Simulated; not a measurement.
# Pt4As8, PBE: a self-consistent calculation at fixed positions

Program: an electronic-structure code (development build), plane waves with its own PAW datasets. The cell is disordered. It was generated, and needn't be a real material.

## Input

Lengths are in Å, energies in eV and positions fractional. Keys for the starting density, mixing and convergence are left out.

```yaml
crystal:
  lattice:
    - [6.078146, -0.266726, -0.117968]
    - [-0.022298, 6.292757, 0.257322]
    - [-0.745651, -0.502607, 6.185115]
  atoms:
    - { symbol: Pt, position: [0.811757, 0.65163, 0.788425] }
    - { symbol: Pt, position: [0.235119, 0.416768, 0.005018] }
    - { symbol: Pt, position: [0.541831, 0.993487, 0.623307] }
    - { symbol: Pt, position: [0.995071, 0.018313, 0.046438] }
    - { symbol: As, position: [0.625883, 0.407573, 0.375656] }
    - { symbol: As, position: [0.368313, 0.5817, 0.638961] }
    - { symbol: As, position: [0.226983, 0.237468, 0.400174] }
    - { symbol: As, position: [0.090115, 0.886564, 0.566835] }
    - { symbol: As, position: [0.359338, 0.804073, 0.225756] }
    - { symbol: As, position: [0.654656, 0.289573, 0.966627] }
    - { symbol: As, position: [0.946449, 0.62875, 0.228212] }
    - { symbol: As, position: [0.925711, 0.251372, 0.668145] }
kpoints:
  mp_grid: { grid: [3, 3, 3], shift: [0.5, 0.0, 0.5] }
magnetization:
  spin_polarized: false
scf:
  occupations: { method: cold, width: 0.0126 }
hamiltonian:
  pseudopotentials: { kind: paw }
  xc: pbe
basis:
  ecutwfc: 420
```

## Result

- Free energy: -88938.1967 eV per cell, -7411.5164 eV per atom (its zero depends on the PAW datasets)
- Energy extrapolated to zero smearing: -88938.1967 eV per cell
- Valence electrons: 192
- k-points at the start of the run: 14
- Spin: not polarised

Electrons near each atom are the smooth valence density's integral over a sphere (radii in Å: Pt 1.40, As 1.40). The spheres may overlap, only waves up to 11 Å⁻¹ are summed, and the values aren't ionic charges.

| Atom | Electrons |
|---|---|
| Pt 1 | 16.84 |
| Pt 2 | 16.85 |
| Pt 3 | 16.83 |
| Pt 4 | 16.81 |
| As 5 | 13.97 |
| As 6 | 13.97 |
| As 7 | 14.06 |
| As 8 | 14.00 |
| As 9 | 13.81 |
| As 10 | 13.93 |
| As 11 | 13.96 |
| As 12 | 14.06 |

Long-wave Fourier components of the smooth valence density, as its integral over the cell times exp(-iG·r), in electrons:

| h k l | d, Å | Re | Im |
|---|---|---|---|
| 0 1 0 | 6.284 | -11.2 | -5.56 |
| 0 0 1 | 6.186 | -7.24 | 7.79 |
| 1 0 0 | 6.021 | 11.2 | -6.07 |
| 1 0 -1 | 4.644 | 34.6 | 9.86 |
| 0 1 -1 | 4.515 | -10.6 | -9.57 |
| 1 -1 0 | 4.470 | 4.70 | -8.96 |
| 0 1 1 | 4.310 | -8.00 | -1.27 |
| 1 1 0 | 4.235 | 14.1 | -1.09 |
| 1 0 1 | 4.046 | -4.34 | 7.02 |
| 1 -1 -1 | 3.747 | 21.6 | 5.71 |
| 1 1 -1 | 3.723 | 4.22 | 16.8 |
| 1 -1 1 | 3.510 | -10.4 | 2.46 |
| 1 1 1 | 3.303 | -0.03 | 12.0 |
| 0 2 0 | 3.142 | -2.75 | 7.84 |

This state isn't known to be the ground state.
